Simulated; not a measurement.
# Cl2Bi2O2, a composed functional: a self-consistent calculation at fixed positions

Program: an electronic-structure code (development build), plane waves with its own PAW datasets. The cell is a crystal's, with a point defect. It was generated, and needn't be a real material.

## Input

Lengths are in Å, energies in eV and positions fractional. Keys for the starting density, mixing and convergence are left out.

```yaml
crystal:
  lattice:
    - [3.990415, -0.002025, 0.064736]
    - [-0.002025, 3.924749, 0.061795]
    - [0.122476, 0.116913, 7.166881]
  atoms:
    - { symbol: Cl, position: [0.247818, 0.300664, 0.148284] }
    - { symbol: Bi, position: [0.771271, 0.697602, 0.876481] }
    - { symbol: O, position: [0.238975, 0.687874, 0.046229] }
    - { symbol: O, position: [0.684958, 0.275403, 0.024523] }
    - { symbol: Cl, position: [0.237644, 0.225212, 0.6465] }
    - { symbol: Bi, position: [0.678763, 0.710046, 0.352908] }
kpoints:
  mp_grid: { grid: [5, 5, 3], shift: [0.5, 0.0, 0.5] }
magnetization:
  spin_polarized: false
scf:
  occupations: { method: gaussian, width: 0.2023 }
  lower_state_search: "off"
hamiltonian:
  pseudopotentials: { kind: paw }
  xc:
    exchange: { pbe: { weight: 1.0, kappa: 0.504, mu: 0.1701 } }
    correlation: pbe
basis:
  ecutwfc: 420
```

## Result

- Free energy: -27849.5163 eV per cell, -4641.5860 eV per atom (its zero depends on the PAW datasets)
- Energy extrapolated to zero smearing: -27849.4861 eV per cell
- Valence electrons: 56
- k-points at the start of the run: 38
- Spin: not polarised

Electrons near each atom are the smooth valence density's integral over a sphere (radii in Å: Cl 1.28, Bi 1.40, O 0.95). The spheres may overlap, only waves up to 11 Å⁻¹ are summed, and the values aren't ionic charges.

| Atom | Electrons |
|---|---|
| Cl 1 | 6.66 |
| Bi 2 | 12.89 |
| O 3 | 5.72 |
| O 4 | 5.71 |
| Cl 5 | 6.14 |
| Bi 6 | 12.60 |

Long-wave Fourier components of the smooth valence density, as the integral over the cell of the density times exp(-iG·r), in electrons:

| h k l | d, Å | Re | Im |
|---|---|---|---|
| 0 0 1 | 7.161 | 12.4 | -3.76 |
| 1 0 0 | 3.989 | -4.17 | 9.26 |
| 0 1 0 | 3.923 | -8.95 | 9.55 |
| 0 0 2 | 3.581 | 3.84 | 5.87 |
| 1 0 1 | 3.535 | 1.10 | 5.88 |
| 0 1 1 | 3.488 | -2.53 | 2.48 |
| 1 0 -1 | 3.436 | 1.82 | -2.77 |
| 0 1 -1 | 3.395 | -5.85 | -1.36 |
| 1 -1 0 | 2.800 | 12.0 | -2.02 |
| 1 1 0 | 2.794 | -10.7 | -3.06 |
| 1 0 2 | 2.710 | -20.1 | -1.70 |
| 0 1 2 | 2.688 | -18.8 | -3.41 |
| 1 1 1 | 2.645 | 5.03 | 2.93 |
| 1 0 -2 | 2.621 | 18.2 | 2.08 |

This state isn't known to be the ground state.
